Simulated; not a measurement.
# PbCu6O8Ag, a composed functional: a self-consistent calculation at fixed positions

Program: an electronic-structure code (development build), plane waves with its own PAW datasets. The cell is a crystal's, with a point defect. It was generated, and needn't be a real material.

## Input

Lengths are in Å, energies in eV and positions fractional. Keys for the starting density, mixing and convergence are left out.

```yaml
crystal:
  lattice:
    - [-0.156919, 4.394769, 4.783199]
    - [4.405126, -0.169677, 4.795957]
    - [4.314214, 4.316615, -0.078765]
  atoms:
    - { symbol: Pb, position: [0.996831, 0.010169, 0.995045] }
    - { symbol: Cu, position: [0.472416, 0.024973, 0.016365] }
    - { symbol: Cu, position: [0.501693, 0.991262, 0.509321] }
    - { symbol: Cu, position: [0.997218, 0.490352, 0.487846] }
    - { symbol: Cu, position: [0.013743, 0.499552, 0.999944] }
    - { symbol: Cu, position: [0.501856, 0.513268, 0.990421] }
    - { symbol: Cu, position: [0.982115, 0.006665, 0.496858] }
    - { symbol: O, position: [0.24357, 0.282198, 0.237311] }
    - { symbol: O, position: [0.748439, 0.740928, 0.747567] }
    - { symbol: O, position: [0.740769, 0.26955, 0.246375] }
    - { symbol: O, position: [0.262874, 0.749903, 0.244968] }
    - { symbol: O, position: [0.232722, 0.773897, 0.745688] }
    - { symbol: O, position: [0.741709, 0.250054, 0.744092] }
    - { symbol: O, position: [0.244602, 0.249148, 0.766851] }
    - { symbol: O, position: [0.763661, 0.742162, 0.257171] }
    - { symbol: Ag, position: [0.460689, 0.595727, 0.484356] }
kpoints:
  mp_grid: { grid: [4, 4, 4], shift: [0.0, 0.0, 0.5] }
magnetization:
  spin_polarized: false
scf:
  occupations: { method: fermi_dirac, width: 0.1372 }
  lower_state_search: "off"
hamiltonian:
  pseudopotentials: { kind: paw }
  xc: { exchange: { slater: 0.5, pbe: 0.5 }, correlation: vwn5 }
basis:
  ecutwfc: 420
```

## Result

- Free energy: -63501.8145 eV per cell, -3968.8634 eV per atom (its zero depends on the PAW datasets)
- Energy extrapolated to zero smearing: -63501.4334 eV per cell
- Valence electrons: 195
- k-points at the start of the run: 32
- Spin: not polarised

Electrons near each atom are the smooth valence density's integral over a sphere (radii in Å: Pb 1.40, Cu 1.40, O 0.95, Ag 1.40). The spheres may overlap, only waves up to 11 Å⁻¹ are summed, and the values aren't ionic charges.

| Atom | Electrons |
|---|---|
| Pb 1 | 12.09 |
| Cu 2 | 18.25 |
| Cu 3 | 18.21 |
| Cu 4 | 18.36 |
| Cu 5 | 18.32 |
| Cu 6 | 18.27 |
| Cu 7 | 18.28 |
| O 8 | 5.53 |
| O 9 | 5.46 |
| O 10 | 5.51 |
| O 11 | 5.60 |
| O 12 | 5.64 |
| O 13 | 5.51 |
| O 14 | 5.52 |
| O 15 | 5.55 |
| Ag 16 | 18.36 |

Long-wave Fourier components of the smooth valence density, as its integral over the cell times exp(-iG·r), in electrons:

| h k l | d, Å | Re | Im |
|---|---|---|---|
| 0 1 0 | 5.375 | -4.21 | 6.49 |
| 1 0 0 | 5.356 | -4.46 | -5.55 |
| 0 0 1 | 5.216 | -4.75 | -2.62 |
| 1 1 1 | 5.102 | -4.84 | 7.03 |
| 1 1 0 | 4.828 | -8.24 | -7.54 |
| 1 0 1 | 4.435 | -8.36 | -3.44 |
| 0 1 1 | 4.433 | -10.1 | -7.70 |
| 0 1 -1 | 3.300 | -11.8 | -12.4 |
| 1 0 -1 | 3.290 | -8.10 | -3.89 |
| 1 2 1 | 3.241 | -12.6 | -8.25 |
| 2 1 1 | 3.233 | -8.33 | 5.98 |
| 1 -1 0 | 3.227 | -12.4 | 10.6 |
| 1 1 2 | 3.051 | -8.51 | 0.39 |
| 1 2 0 | 2.885 | 2.83 | 13.2 |

This state isn't known to be the ground state.
